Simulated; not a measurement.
# Tb4Si6Ag2, PBE: a self-consistent calculation at fixed positions

Program: an electronic-structure code (development build), plane waves with its own PAW datasets. The cell is a known structure type with other elements put in, then strained and with its atoms displaced. It was generated, and needn't be a real material.

## Input

Lengths are in Å, energies in eV and positions fractional. Keys for the starting density, mixing and convergence are left out.

```yaml
crystal:
  lattice:
    - [-4.201581, 7.450364, 0.031678]
    - [4.161456, -0.004152, 4.222962]
    - [4.226347, 7.464673, -0.069318]
  atoms:
    - { symbol: Tb, position: [0.231755, 0.450317, 0.797441] }
    - { symbol: Tb, position: [0.754014, 0.499684, 0.26799] }
    - { symbol: Tb, position: [0.257546, 0.575585, 0.223386] }
    - { symbol: Tb, position: [0.824365, 0.566009, 0.689927] }
    - { symbol: Si, position: [0.873822, 0.980642, 0.335577] }
    - { symbol: Si, position: [0.198463, 0.991468, 0.676743] }
    - { symbol: Si, position: [0.64598, 0.967816, 0.20856] }
    - { symbol: Si, position: [0.322589, 0.962487, 0.83683] }
    - { symbol: Si, position: [0.113672, 0.974652, 0.184575] }
    - { symbol: Si, position: [0.903024, 0.020548, 0.805982] }
    - { symbol: Ag, position: [0.608829, 0.967366, 0.678653] }
    - { symbol: Ag, position: [0.364889, 0.068092, 0.298999] }
kpoints:
  mp_grid: { grid: [3, 4, 3], shift: [0.5, 0.0, 0.0] }
magnetization:
  spin_polarized: false
scf:
  occupations: { method: fermi_dirac, width: 0.0443 }
  lower_state_search: "off"
hamiltonian:
  pseudopotentials: { kind: paw }
  xc: pbe
basis:
  ecutwfc: 420
```

## Result

- Free energy: -58750.3210 eV per cell, -4895.8601 eV per atom (its zero depends on the PAW datasets)
- Energy extrapolated to zero smearing: -58749.9762 eV per cell
- Valence electrons: 138
- k-points at the start of the run: 19
- Spin: not polarised

Electrons near each atom are the smooth valence density's integral over a sphere (radii in Å: Tb 1.40, Si 1.40, Ag 1.40). The spheres may overlap, only waves up to 11 Å⁻¹ are summed, and the values aren't ionic charges.

| Atom | Electrons |
|---|---|
| Tb 1 | 16.87 |
| Tb 2 | 16.84 |
| Tb 3 | 16.81 |
| Tb 4 | 16.82 |
| Si 5 | 3.92 |
| Si 6 | 3.65 |
| Si 7 | 3.15 |
| Si 8 | 4.06 |
| Si 9 | 3.97 |
| Si 10 | 3.22 |
| Ag 11 | 18.42 |
| Ag 12 | 18.19 |

Long-wave Fourier components of the smooth valence density, as its integral over the cell times exp(-iG·r), in electrons:

| h k l | d, Å | Re | Im |
|---|---|---|---|
| 1 0 1 | 7.457 | -8.27 | -9.06 |
| 0 0 1 | 5.637 | -11.1 | -2.58 |
| 1 0 0 | 5.614 | -10.8 | -4.82 |
| 1 -1 0 | 5.511 | -16.2 | -5.61 |
| 0 1 1 | 5.507 | -12.6 | 0.17 |
| 0 1 0 | 4.272 | -12.4 | 6.20 |
| 1 -1 -1 | 4.213 | 27.4 | 9.49 |
| 1 0 2 | 3.858 | 27.8 | 5.83 |
| 2 0 1 | 3.836 | 15.6 | 6.22 |
| 2 -1 1 | 3.812 | 35.2 | 9.78 |
| 1 1 2 | 3.807 | 24.2 | 3.88 |
| 2 0 2 | 3.729 | 26.2 | -12.7 |
| 1 -1 1 | 3.715 | -17.4 | 14.2 |
| 1 1 1 | 3.699 | -0.94 | -11.3 |

This state isn't known to be the ground state.
